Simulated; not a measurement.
# Cl8B8, a composed functional: a self-consistent calculation at fixed positions

Program: an electronic-structure code (development build), plane waves with its own PAW datasets. The cell is strained, with displaced atoms. It was generated, and needn't be a real material.

## Input

Lengths are in Å, energies in eV and positions fractional. Keys for the starting density, mixing and convergence are left out.

```yaml
crystal:
  lattice:
    - [8.157609, -0.000939, 0.001274]
    - [-0.000939, 8.219124, 0.043437]
    - [0.000858, 0.029262, 5.325516]
  atoms:
    - { symbol: Cl, position: [0.989407, 0.278438, 0.19804] }
    - { symbol: Cl, position: [0.226132, 0.498665, 0.699864] }
    - { symbol: Cl, position: [0.997356, 0.721207, 0.199599] }
    - { symbol: Cl, position: [0.772809, 0.505451, 0.707807] }
    - { symbol: Cl, position: [0.498987, 0.222768, 0.306598] }
    - { symbol: Cl, position: [0.722466, 0.000124, 0.793338] }
    - { symbol: Cl, position: [0.490467, 0.779993, 0.304564] }
    - { symbol: Cl, position: [0.269578, 0.994161, 0.793887] }
    - { symbol: B, position: [0.005141, 0.104427, 0.381871] }
    - { symbol: B, position: [0.388306, 0.49541, 0.888335] }
    - { symbol: B, position: [0.996391, 0.893957, 0.388169] }
    - { symbol: B, position: [0.601729, 0.498452, 0.889364] }
    - { symbol: B, position: [0.494084, 0.392877, 0.104726] }
    - { symbol: B, position: [0.893186, 0.000692, 0.611457] }
    - { symbol: B, position: [0.498271, 0.607152, 0.108983] }
    - { symbol: B, position: [0.112088, 0.999989, 0.612359] }
kpoints:
  mp_grid: { grid: [3, 3, 4], shift: [0.0, 0.5, 0.5] }
magnetization:
  spin_polarized: false
scf:
  occupations: { method: cold, width: 0.0565 }
  lower_state_search: "off"
hamiltonian:
  pseudopotentials: { kind: paw }
  xc: { exchange: { b88: 0.22, pbe: 0.78 }, correlation: pbe }
basis:
  ecutwfc: 420
```

## Result

- Free energy: -9895.9766 eV per cell, -618.4985 eV per atom (its zero depends on the PAW datasets)
- Energy extrapolated to zero smearing: -9895.9766 eV per cell
- Valence electrons: 80
- k-points at the start of the run: 18
- Spin: not polarised

Electrons near each atom are the smooth valence density's integral over a sphere (radii in Å: Cl 1.28, B 1.15). The spheres may overlap, only waves up to 11 Å⁻¹ are summed, and the values aren't ionic charges.

| Atom | Electrons |
|---|---|
| Cl 1 | 6.34 |
| Cl 2 | 6.40 |
| Cl 3 | 6.33 |
| Cl 4 | 6.37 |
| Cl 5 | 6.32 |
| Cl 6 | 6.37 |
| Cl 7 | 6.30 |
| Cl 8 | 6.46 |
| B 9 | 3.39 |
| B 10 | 3.58 |
| B 11 | 3.36 |
| B 12 | 3.52 |
| B 13 | 3.44 |
| B 14 | 3.43 |
| B 15 | 3.28 |
| B 16 | 3.60 |

Long-wave Fourier components of the smooth valence density, as its integral over the cell times exp(-iG·r), in electrons:

| h k l | d, Å | Re | Im |
|---|---|---|---|
| 0 1 0 | 8.219 | 0.03 | 0.27 |
| 1 0 0 | 8.158 | -0.05 | -0.25 |
| 1 -1 0 | 5.790 | 7.05 | -0.18 |
| 1 1 0 | 5.789 | 7.90 | 0.08 |
| 0 0 1 | 5.325 | -0.32 | 0.31 |
| 0 1 1 | 4.491 | -7.11 | -0.18 |
| 1 0 1 | 4.460 | -5.31 | 0.08 |
| 1 0 -1 | 4.459 | -5.41 | 0.64 |
| 0 1 -1 | 4.447 | -6.57 | 0.01 |
| 0 2 0 | 4.109 | 10.6 | 0.39 |
| 2 0 0 | 4.079 | 9.96 | 1.06 |
| 1 1 1 | 3.935 | 0.20 | -0.03 |
| 1 -1 -1 | 3.934 | 0.06 | -0.96 |
| 1 -1 1 | 3.905 | 0.08 | 0.98 |

This state isn't known to be the ground state.
